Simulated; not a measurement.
# SbBa2Ag6Lu, r2SCANh: a self-consistent calculation at fixed positions

Program: an electronic-structure code (development build), plane waves with its own PAW datasets. The cell is a known structure type with other elements put in, at an estimated volume. It was generated, and needn't be a real material.

## Input

Lengths are in Å, energies in eV and positions fractional. Keys for the starting density, mixing and convergence are left out.

```yaml
crystal:
  lattice:
    - [0.0, 4.814571, 4.814571]
    - [4.814571, 0.0, 4.814571]
    - [4.814571, 4.814571, 0.0]
  atoms:
    - { symbol: Sb, position: [0.0, 0.0, 0.0] }
    - { symbol: Ba, position: [0.25, 0.25, 0.25] }
    - { symbol: Ba, position: [0.75, 0.75, 0.75] }
    - { symbol: Ag, position: [0.765, 0.235, 0.235] }
    - { symbol: Ag, position: [0.235, 0.765, 0.235] }
    - { symbol: Ag, position: [0.235, 0.765, 0.765] }
    - { symbol: Ag, position: [0.765, 0.235, 0.765] }
    - { symbol: Ag, position: [0.235, 0.235, 0.765] }
    - { symbol: Ag, position: [0.765, 0.765, 0.235] }
    - { symbol: Lu, position: [0.5, 0.5, 0.5] }
kpoints:
  mp_grid: { grid: [2, 2, 2], shift: [0, 0, 0] }
magnetization:
  spin_polarized: false
scf:
  occupations: { method: fermi_dirac, width: 0.0132 }
hamiltonian:
  pseudopotentials: { kind: paw }
  xc: r2scanh
basis:
  ecutwfc: 500
```

## Result

The hybrid ran on the mesh above. Its free energy and density were then corrected to a 3×3×3 mesh, by adding the change that an r2SCAN run showed between the two meshes.

- Free energy: -78781.9040 eV per cell, -7878.1904 eV per atom (its zero depends on the PAW datasets)
- Valence electrons: 174
- k-points at the start of the run: 3
- Spin: not polarised

Electrons near each atom are the smooth valence density's integral over a sphere (radii in Å: Sb 1.40, Ba 1.40, Ag 1.40, Lu 1.40). The spheres may overlap, only waves up to 11 Å⁻¹ are summed, and the values aren't ionic charges.

| Atom | Electrons |
|---|---|
| Sb 1 | 14.59 |
| Ba 2 | 7.40 |
| Ba 3 | 7.40 |
| Ag 4 | 18.49 |
| Ag 5 | 18.49 |
| Ag 6 | 18.49 |
| Ag 7 | 18.49 |
| Ag 8 | 18.49 |
| Ag 9 | 18.49 |
| Lu 10 | 23.36 |

Long-wave Fourier components of the smooth valence density, as its integral over the cell times exp(-iG·r), in electrons:

| h k l | d, Å | Re | Im |
|---|---|---|---|
| 0 0 1 | 5.559 | -0.09 | 0.00 |
| 0 1 0 | 5.559 | -0.09 | 0.00 |
| 1 0 0 | 5.559 | -0.09 | 0.00 |
| 1 1 1 | 5.559 | -0.09 | 0.00 |
| 0 1 1 | 4.815 | 53.0 | 0.00 |
| 1 0 1 | 4.815 | 53.0 | 0.00 |
| 1 1 0 | 4.815 | 53.0 | 0.00 |
| 0 1 -1 | 3.404 | 10.0 | 0.00 |
| 1 0 -1 | 3.404 | 10.0 | 0.00 |
| 1 1 2 | 3.404 | 10.0 | 0.00 |
| 1 2 1 | 3.404 | 10.0 | 0.00 |
| 1 -1 0 | 3.404 | 10.0 | 0.00 |
| 2 1 1 | 3.404 | 10.0 | 0.00 |
| 0 1 2 | 2.903 | -10.4 | 0.00 |

This state isn't known to be the ground state.
